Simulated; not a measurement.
# Li2Al2O4, r2SCAN: a self-consistent calculation at fixed positions

Program: an electronic-structure code (development build), plane waves with its own PAW datasets. The cell is a slab in vacuum. It was generated, and needn't be a real material.

## Input

Lengths are in Å, energies in eV and positions fractional. Keys for the starting density, mixing and convergence are left out.

```yaml
crystal:
  lattice:
    - [2.875455, 0.0, 0.0]
    - [-1.426793, 4.962759, 0.0]
    - [0.0, 0.0, 21.15065645]
  atoms:
    - { symbol: Li, position: [0.284766, 0.954698, 0.46160604] }
    - { symbol: Li, position: [0.760937, 0.864545, 0.57636857] }
    - { symbol: Al, position: [0.529288, 0.477889, 0.40187878] }
    - { symbol: Al, position: [0.012105, 0.431794, 0.51529119] }
    - { symbol: O, position: [0.642063, 0.640373, 0.48651464] }
    - { symbol: O, position: [0.111383, 0.560703, 0.59812122] }
    - { symbol: O, position: [0.95248, 0.253895, 0.42966063] }
    - { symbol: O, position: [0.413743, 0.167415, 0.54430352] }
kpoints:
  mp_grid: { grid: [6, 4, 1], shift: [0.0, 0.5, 0.0] }
magnetization:
  spin_polarized: false
scf:
  occupations: { method: fermi_dirac }
  lower_state_search: "off"
hamiltonian:
  pseudopotentials: { kind: paw }
  xc: r2scan
efield:
  axis: 3
  dipole_correction: true
basis:
  ecutwfc: 500
```

## Result

- Free energy: -3769.7457 eV per cell, -471.2182 eV per atom (its zero depends on the PAW datasets)
- Energy extrapolated to zero smearing: -3769.6662 eV per cell
- Valence electrons: 36
- k-points at the start of the run: 12
- Spin: not polarised

Electrons near each atom are the smooth valence density's integral over a sphere (radii in Å: Li 1.40, Al 1.40, O 0.95). The spheres may overlap, only waves up to 11 Å⁻¹ are summed, and the values aren't ionic charges.

| Atom | Electrons |
|---|---|
| Li 1 | 3.10 |
| Li 2 | 2.93 |
| Al 3 | 2.69 |
| Al 4 | 3.63 |
| O 5 | 5.86 |
| O 6 | 5.46 |
| O 7 | 5.80 |
| O 8 | 5.64 |

Long-wave Fourier components of the smooth valence density, as its integral over the cell times exp(-iG·r), in electrons:

| h k l | d, Å | Re | Im |
|---|---|---|---|
| 0 0 1 | 21.151 | -32.7 | 1.38 |
| 0 0 2 | 10.575 | 23.9 | -2.28 |
| 0 0 3 | 7.050 | -13.0 | 2.26 |
| 0 0 4 | 5.288 | 3.11 | -1.08 |
| 0 1 0 | 4.963 | -5.10 | -2.44 |
| 0 1 1 | 4.832 | 1.63 | 1.29 |
| 0 1 -1 | 4.832 | 6.51 | 3.29 |
| 0 1 2 | 4.493 | 2.33 | -0.33 |
| 0 1 -2 | 4.493 | -5.46 | -3.21 |
| 0 0 5 | 4.230 | 3.49 | -0.94 |
| 0 1 3 | 4.058 | -4.75 | -0.20 |
| 0 1 -3 | 4.058 | 2.70 | 1.67 |
| 0 1 4 | 3.619 | 4.24 | 0.33 |
| 0 1 -4 | 3.619 | 0.52 | 1.34 |

This state isn't known to be the ground state.
